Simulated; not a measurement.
# P2B4Li4, a composed functional: a self-consistent calculation at fixed positions

Program: an electronic-structure code (development build), plane waves with its own PAW datasets. The cell is a known structure type with other elements put in, at an estimated volume. It was generated, and needn't be a real material.

## Input

Lengths are in Å, energies in eV and positions fractional. Keys for the starting density, mixing and convergence are left out.

```yaml
crystal:
  lattice:
    - [4.386164, 0.0, 0.0]
    - [0.0, 4.386164, 0.0]
    - [0.0, 0.0, 7.529993]
  atoms:
    - { symbol: P, position: [0.0, 0.5, 0.2184] }
    - { symbol: P, position: [0.5, 0.0, 0.7816] }
    - { symbol: B, position: [0.2424, 0.5, 0.0501] }
    - { symbol: B, position: [0.5, 0.7576, 0.9499] }
    - { symbol: B, position: [0.7576, 0.5, 0.0501] }
    - { symbol: B, position: [0.5, 0.2424, 0.9499] }
    - { symbol: Li, position: [0.0, 0.0, 0.5] }
    - { symbol: Li, position: [0.5, 0.5, 0.5] }
    - { symbol: Li, position: [0.5, 0.0, 0.2113] }
    - { symbol: Li, position: [0.0, 0.5, 0.7887] }
kpoints:
  mp_grid: { grid: [4, 4, 3], shift: [0.0, 0.0, 0.5] }
magnetization:
  spin_polarized: false
scf:
  occupations: { method: fermi_dirac }
  lower_state_search: "off"
hamiltonian:
  pseudopotentials: { kind: paw }
  xc: { exchange: r2scan, correlation: pbesol }
total_charge: 1
basis:
  ecutwfc: 500
```

## Result

- Free energy: -2975.5814 eV per cell, -297.5581 eV per atom (its zero depends on the PAW datasets)
- Energy extrapolated to zero smearing: -2975.5222 eV per cell
- Valence electrons: 33
- k-points at the start of the run: 12
- Spin: not polarised

Electrons near each atom are the smooth valence density's integral over a sphere (radii in Å: P 1.39, B 1.15, Li 1.40). The spheres may overlap, only waves up to 11 Å⁻¹ are summed, and the values aren't ionic charges.

| Atom | Electrons |
|---|---|
| P 1 | 5.33 |
| P 2 | 5.33 |
| B 3 | 3.38 |
| B 4 | 3.38 |
| B 5 | 3.38 |
| B 6 | 3.38 |
| Li 7 | 2.40 |
| Li 8 | 2.28 |
| Li 9 | 2.64 |
| Li 10 | 2.64 |

Long-wave Fourier components of the smooth valence density, as its integral over the cell times exp(-iG·r), in electrons:

| h k l | d, Å | Re | Im |
|---|---|---|---|
| 0 0 1 | 7.530 | 8.00 | 0.00 |
| 0 1 0 | 4.386 | -3.83 | 0.00 |
| 1 0 0 | 4.386 | -3.83 | 0.00 |
| 0 1 1 | 3.790 | -3.46 | 2.54 |
| 0 1 -1 | 3.790 | -3.46 | -2.54 |
| 1 0 1 | 3.790 | -3.46 | -2.54 |
| 1 0 -1 | 3.790 | -3.46 | 2.54 |
| 0 0 2 | 3.765 | 1.58 | 0.00 |
| 1 1 0 | 3.102 | -4.20 | 0.00 |
| 1 -1 0 | 3.102 | -4.20 | 0.00 |
| 1 1 1 | 2.868 | -5.27 | 0.00 |
| 1 1 -1 | 2.868 | -5.27 | 0.00 |
| 1 -1 1 | 2.868 | -5.27 | 0.00 |
| 1 -1 -1 | 2.868 | -5.27 | 0.00 |

This state isn't known to be the ground state.
